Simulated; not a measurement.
# F12K2Nb2, r2SCAN: a self-consistent calculation at fixed positions

Program: an electronic-structure code (development build), plane waves with its own PAW datasets. The cell is a slab in vacuum. It was generated, and needn't be a real material.

## Input

Lengths are in Å, energies in eV and positions fractional. Keys for the starting density, mixing and convergence are left out.

```yaml
crystal:
  lattice:
    - [5.252112, 0.0, 0.0]
    - [-0.002118, -5.15485, 0.0]
    - [0.0, 0.0, 21.885878]
  atoms:
    - { symbol: F, position: [0.2884, 0.831555, 0.19312] }
    - { symbol: F, position: [0.135945, 0.274183, 0.096164] }
    - { symbol: F, position: [0.728381, 0.110159, 0.191335] }
    - { symbol: F, position: [0.877795, 0.713057, 0.092099] }
    - { symbol: F, position: [0.746093, 0.829426, 0.416992] }
    - { symbol: F, position: [0.909505, 0.232999, 0.313129] }
    - { symbol: F, position: [0.321333, 0.068363, 0.409817] }
    - { symbol: F, position: [0.143935, 0.692235, 0.316415] }
    - { symbol: F, position: [0.317947, 0.23738, 0.254786] }
    - { symbol: F, position: [0.698432, 0.299075, 0.031602] }
    - { symbol: F, position: [0.732567, 0.662233, 0.254995] }
    - { symbol: F, position: [0.309507, 0.706508, 0.02865] }
    - { symbol: K, position: [0.50479, 0.480391, 0.142287] }
    - { symbol: K, position: [0.526669, 0.43866, 0.366061] }
    - { symbol: Nb, position: [0.030231, 0.964527, 0.257356] }
    - { symbol: Nb, position: [0.007942, 0.987104, 0.031553] }
kpoints:
  mp_grid: { grid: [4, 4, 1], shift: [0.5, 0.5, 0.0] }
magnetization:
  spin_polarized: false
scf:
  occupations: { method: cold, width: 0.089 }
  lower_state_search: "off"
hamiltonian:
  pseudopotentials: { kind: paw }
  xc: r2scan
basis:
  ecutwfc: 500
```

## Result

- Free energy: -21931.5878 eV per cell, -1370.7242 eV per atom (its zero depends on the PAW datasets)
- Energy extrapolated to zero smearing: -21931.5825 eV per cell
- Valence electrons: 128
- k-points at the start of the run: 8
- Spin: not polarised

Electrons near each atom are the smooth valence density's integral over a sphere (radii in Å: F 0.96, K 1.40, Nb 1.40). The spheres may overlap, only waves up to 11 Å⁻¹ are summed, and the values aren't ionic charges.

| Atom | Electrons |
|---|---|
| F 1 | 6.69 |
| F 2 | 6.62 |
| F 3 | 6.65 |
| F 4 | 6.64 |
| F 5 | 6.43 |
| F 6 | 6.69 |
| F 7 | 6.46 |
| F 8 | 6.67 |
| F 9 | 6.68 |
| F 10 | 6.62 |
| F 11 | 6.65 |
| F 12 | 6.63 |
| K 13 | 7.88 |
| K 14 | 7.86 |
| Nb 15 | 11.02 |
| Nb 16 | 10.76 |

Long-wave Fourier components of the smooth valence density, as its integral over the cell times exp(-iG·r), in electrons:

| h k l | d, Å | Re | Im |
|---|---|---|---|
| 0 0 1 | 21.886 | 23.7 | -86.3 |
| 0 0 2 | 10.943 | -12.8 | -7.53 |
| 0 0 3 | 7.295 | 21.2 | -13.1 |
| 0 0 4 | 5.471 | 9.72 | -16.6 |
| 1 0 0 | 5.252 | 10.0 | -1.36 |
| 0 1 0 | 5.155 | 11.8 | 2.51 |
| 1 0 1 | 5.107 | 8.44 | -7.12 |
| 1 0 -1 | 5.107 | 11.8 | 5.05 |
| 0 1 1 | 5.018 | -0.27 | -7.02 |
| 0 1 -1 | 5.018 | -1.86 | 6.52 |
| 1 0 2 | 4.735 | -1.49 | -1.46 |
| 1 0 -2 | 4.735 | -1.51 | 6.17 |
| 0 1 2 | 4.663 | -0.78 | 3.72 |
| 0 1 -2 | 4.663 | -0.72 | -0.93 |

This state isn't known to be the ground state.
